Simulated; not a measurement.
# Ho2O2I2, CAM-B3LYP: a self-consistent calculation at fixed positions

Program: an electronic-structure code (development build), plane waves with its own PAW datasets. The cell is a known structure type with other elements put in, at an estimated volume. It was generated, and needn't be a real material.

## Input

Lengths are in Å, energies in eV and positions fractional. Keys for the starting density, mixing and convergence are left out.

```yaml
crystal:
  lattice:
    - [3.88831569, 0.0, 0.0]
    - [0.0, 3.88831569, 0.0]
    - [0.0, 0.0, 9.16823876]
  atoms:
    - { symbol: Ho, position: [0.0, 0.5, 0.125], spin: 4.0 }
    - { symbol: Ho, position: [0.5, 0.0, 0.875], spin: -4.0 }
    - { symbol: O, position: [0.0, 0.0, 0.0], spin: 0.0 }
    - { symbol: O, position: [0.5, 0.5, 0.0], spin: 0.0 }
    - { symbol: I, position: [0.0, 0.5, 0.68], spin: 0.0 }
    - { symbol: I, position: [0.5, 0.0, 0.32], spin: 0.0 }
kpoints:
  mp_grid: { grid: [5, 5, 2], shift: [0, 0, 0] }
magnetization:
  spin_polarized: true
scf:
  occupations: { method: gaussian, width: 0.0513 }
hamiltonian:
  pseudopotentials: { kind: paw }
  xc: cam_b3lyp
basis:
  ecutwfc: 420
```

## Result

- Free energy: -38910.9311 eV per cell, -6485.1552 eV per atom (its zero depends on the PAW datasets)
- Energy extrapolated to zero smearing: -38910.9311 eV per cell
- Valence electrons: 88
- k-points at the start of the run: 12
- Spin: collinear
- Total spin moment of the cell: about 0.0 μB

Electrons near each atom are the smooth valence density's integral over a sphere (radii in Å: Ho 1.40, O 0.95, I 1.40). The spheres may overlap, only waves up to 11 Å⁻¹ are summed, and the values aren't ionic charges. The spin moments are the program's own, from other spheres that don't overlap.

| Atom | Electrons | Spin moment, μB |
|---|---|---|
| Ho 1 | 18.80 | 3.95 |
| Ho 2 | 18.80 | -3.95 |
| O 3 | 5.81 | 0.00 |
| O 4 | 5.81 | 0.00 |
| I 5 | 15.22 | 0.01 |
| I 6 | 15.22 | -0.01 |

Long-wave Fourier components of the smooth valence density, as its integral over the cell times exp(-iG·r), in electrons:

| h k l | d, Å | Re | Im |
|---|---|---|---|
| 0 0 1 | 9.168 | 25.9 | 0.00 |
| 0 0 2 | 4.584 | -5.98 | 0.00 |
| 0 1 1 | 3.580 | 0.00 | -0.13 |
| 0 1 -1 | 3.580 | 0.00 | 0.13 |
| 1 0 1 | 3.580 | 0.00 | 0.13 |
| 1 0 -1 | 3.580 | 0.00 | -0.13 |
| 0 0 3 | 3.056 | 10.0 | 0.00 |
| 0 1 2 | 2.965 | 0.00 | 42.1 |
| 0 1 -2 | 2.965 | 0.00 | -42.1 |
| 1 0 2 | 2.965 | 0.00 | -42.1 |
| 1 0 -2 | 2.965 | 0.00 | 42.1 |
| 1 1 0 | 2.749 | -35.1 | 0.00 |
| 1 -1 0 | 2.749 | -35.1 | 0.00 |
| 1 1 1 | 2.634 | -1.20 | 0.00 |

This state isn't known to be the ground state. A hybrid can settle in a wrong state on a partly filled d or f shell, so these values are doubtful.
